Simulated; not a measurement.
# Se6Br2Ag2Bi3Sb, PBE: a self-consistent calculation at fixed positions

Program: an electronic-structure code (development build), plane waves with its own PAW datasets. The cell is a crystal's, with a point defect. It was generated, and needn't be a real material.

## Input

Lengths are in Å, energies in eV and positions fractional. Keys for the starting density, mixing and convergence are left out.

```yaml
crystal:
  lattice:
    - [8.329972, 0.006539, 0.026139]
    - [0.003368, 4.168679, -0.005321]
    - [-2.812216, -0.016225, 10.905334]
  atoms:
    - { symbol: Se, position: [0.056426, 0.248823, 0.146817] }
    - { symbol: Se, position: [0.993506, 0.80456, 0.826873] }
    - { symbol: Se, position: [0.191584, 0.285489, 0.681171] }
    - { symbol: Se, position: [0.803217, 0.671886, 0.35825] }
    - { symbol: Br, position: [0.585735, 0.310626, 0.891127] }
    - { symbol: Br, position: [0.400839, 0.701472, 0.068493] }
    - { symbol: Ag, position: [0.028498, 0.333084, 0.418581] }
    - { symbol: Ag, position: [0.951362, 0.686284, 0.592603] }
    - { symbol: Se, position: [0.715741, 0.238895, 0.582606] }
    - { symbol: Se, position: [0.325542, 0.679908, 0.4103] }
    - { symbol: Bi, position: [0.508698, 0.252883, 0.31915] }
    - { symbol: Bi, position: [0.468037, 0.784805, 0.651087] }
    - { symbol: Sb, position: [0.171868, 0.22216, 0.922246] }
    - { symbol: Bi, position: [0.776262, 0.790955, 0.045762] }
kpoints:
  mp_grid: { grid: [3, 4, 2], shift: [0.0, 0.0, 0.5] }
magnetization:
  spin_polarized: false
scf:
  occupations: { method: methfessel_paxton, width: 0.1274 }
  lower_state_search: "off"
hamiltonian:
  pseudopotentials: { kind: paw }
  xc: pbe
total_charge: 1
basis:
  ecutwfc: 420
```

## Result

- Free energy: -97246.2802 eV per cell, -6946.1629 eV per atom (its zero depends on the PAW datasets)
- Energy extrapolated to zero smearing: -97246.2786 eV per cell
- Valence electrons: 207
- k-points at the start of the run: 12
- Spin: not polarised

Electrons near each atom are the smooth valence density's integral over a sphere (radii in Å: Se 1.40, Br 1.40, Ag 1.40, Bi 1.40, Sb 1.40). The spheres may overlap, only waves up to 11 Å⁻¹ are summed, and the values aren't ionic charges.

| Atom | Electrons |
|---|---|
| Se 1 | 14.76 |
| Se 2 | 15.07 |
| Se 3 | 14.90 |
| Se 4 | 15.02 |
| Br 5 | 6.05 |
| Br 6 | 6.03 |
| Ag 7 | 18.05 |
| Ag 8 | 18.09 |
| Se 9 | 14.81 |
| Se 10 | 14.94 |
| Bi 11 | 12.57 |
| Bi 12 | 12.58 |
| Sb 13 | 13.00 |
| Bi 14 | 12.49 |

Long-wave Fourier components of the smooth valence density, as its integral over the cell times exp(-iG·r), in electrons:

| h k l | d, Å | Re | Im |
|---|---|---|---|
| 0 0 1 | 10.914 | -34.5 | 6.62 |
| 1 0 0 | 8.073 | 35.7 | -2.13 |
| 1 0 -1 | 7.425 | -7.08 | -15.0 |
| 1 0 1 | 5.838 | 9.59 | 1.40 |
| 0 0 2 | 5.457 | 14.4 | 3.27 |
| 1 0 -2 | 5.148 | -2.46 | 10.9 |
| 0 1 0 | 4.169 | -19.0 | -3.28 |
| 2 0 -1 | 4.132 | -17.9 | -18.3 |
| 1 0 2 | 4.078 | 14.6 | 10.2 |
| 2 0 0 | 4.036 | 17.4 | -2.03 |
| 0 1 -1 | 3.898 | 29.5 | -14.8 |
| 0 1 1 | 3.891 | 15.2 | 7.27 |
| 2 0 -2 | 3.712 | -12.4 | 4.36 |
| 1 1 0 | 3.705 | -29.1 | -2.89 |

This state isn't known to be the ground state.
